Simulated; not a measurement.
# Sn2Ba2O6, PBE: a self-consistent calculation at fixed positions

Program: an electronic-structure code (development build), plane waves with its own PAW datasets. The cell is disordered. It was generated, and needn't be a real material.

## Input

Lengths are in Å, energies in eV and positions fractional. Keys for the starting density, mixing and convergence are left out.

```yaml
crystal:
  lattice:
    - [6.724568, 0.320921, 0.596368]
    - [0.346399, 3.991548, 3.443577]
    - [-0.285588, -1.062898, 4.952544]
  atoms:
    - { symbol: Sn, position: [0.208868, 0.542467, 0.658841] }
    - { symbol: Sn, position: [0.306895, 0.149121, 0.490605] }
    - { symbol: Ba, position: [0.968352, 0.103278, 0.147443] }
    - { symbol: Ba, position: [0.643942, 0.763762, 0.9442] }
    - { symbol: O, position: [0.134388, 0.847038, 0.836471] }
    - { symbol: O, position: [0.918442, 0.413784, 0.550362] }
    - { symbol: O, position: [0.105828, 0.56808, 0.223103] }
    - { symbol: O, position: [0.733863, 0.712009, 0.466584] }
    - { symbol: O, position: [0.518428, 0.31774, 0.829129] }
    - { symbol: O, position: [0.325144, 0.517179, 0.062475] }
kpoints:
  mp_grid: { grid: [3, 4, 4], shift: [0.0, 0.0, 0.5] }
magnetization:
  spin_polarized: false
scf:
  occupations: { method: fermi_dirac }
  lower_state_search: "off"
hamiltonian:
  pseudopotentials: { kind: paw }
  xc: pbe
basis:
  ecutwfc: 420
```

## Result

- Free energy: -27339.9770 eV per cell, -2733.9977 eV per atom (its zero depends on the PAW datasets)
- Energy extrapolated to zero smearing: -27339.9326 eV per cell
- Valence electrons: 84
- k-points at the start of the run: 24
- Spin: not polarised

Electrons near each atom are the smooth valence density's integral over a sphere (radii in Å: Sn 1.40, Ba 1.40, O 0.95). The spheres may overlap, only waves up to 11 Å⁻¹ are summed, and the values aren't ionic charges.

| Atom | Electrons |
|---|---|
| Sn 1 | 12.55 |
| Sn 2 | 12.52 |
| Ba 3 | 7.50 |
| Ba 4 | 7.45 |
| O 5 | 5.63 |
| O 6 | 5.46 |
| O 7 | 5.58 |
| O 8 | 5.49 |
| O 9 | 5.51 |
| O 10 | 5.63 |

Long-wave Fourier components of the smooth valence density, as the integral over the cell of the density times exp(-iG·r), in electrons:

| h k l | d, Å | Re | Im |
|---|---|---|---|
| 1 0 0 | 6.660 | 5.86 | -19.2 |
| 0 1 0 | 4.584 | -13.6 | 1.21 |
| 0 0 1 | 4.457 | -6.52 | 8.29 |
| 0 1 1 | 4.419 | 0.26 | 2.30 |
| 1 1 0 | 4.115 | -8.42 | 9.67 |
| 1 1 1 | 3.865 | 14.5 | 10.0 |
| 1 0 -1 | 3.818 | -8.72 | 10.7 |
| 1 0 1 | 3.600 | 1.22 | -0.90 |
| 1 -1 -1 | 3.523 | -2.19 | 12.0 |
| 1 -1 0 | 3.509 | 4.17 | 2.25 |
| 2 0 0 | 3.330 | -11.0 | -4.51 |
| 2 1 0 | 2.941 | 20.1 | -6.15 |
| 2 1 1 | 2.798 | 7.42 | -4.80 |
| 2 0 -1 | 2.753 | 6.01 | -4.61 |

This state isn't known to be the ground state.
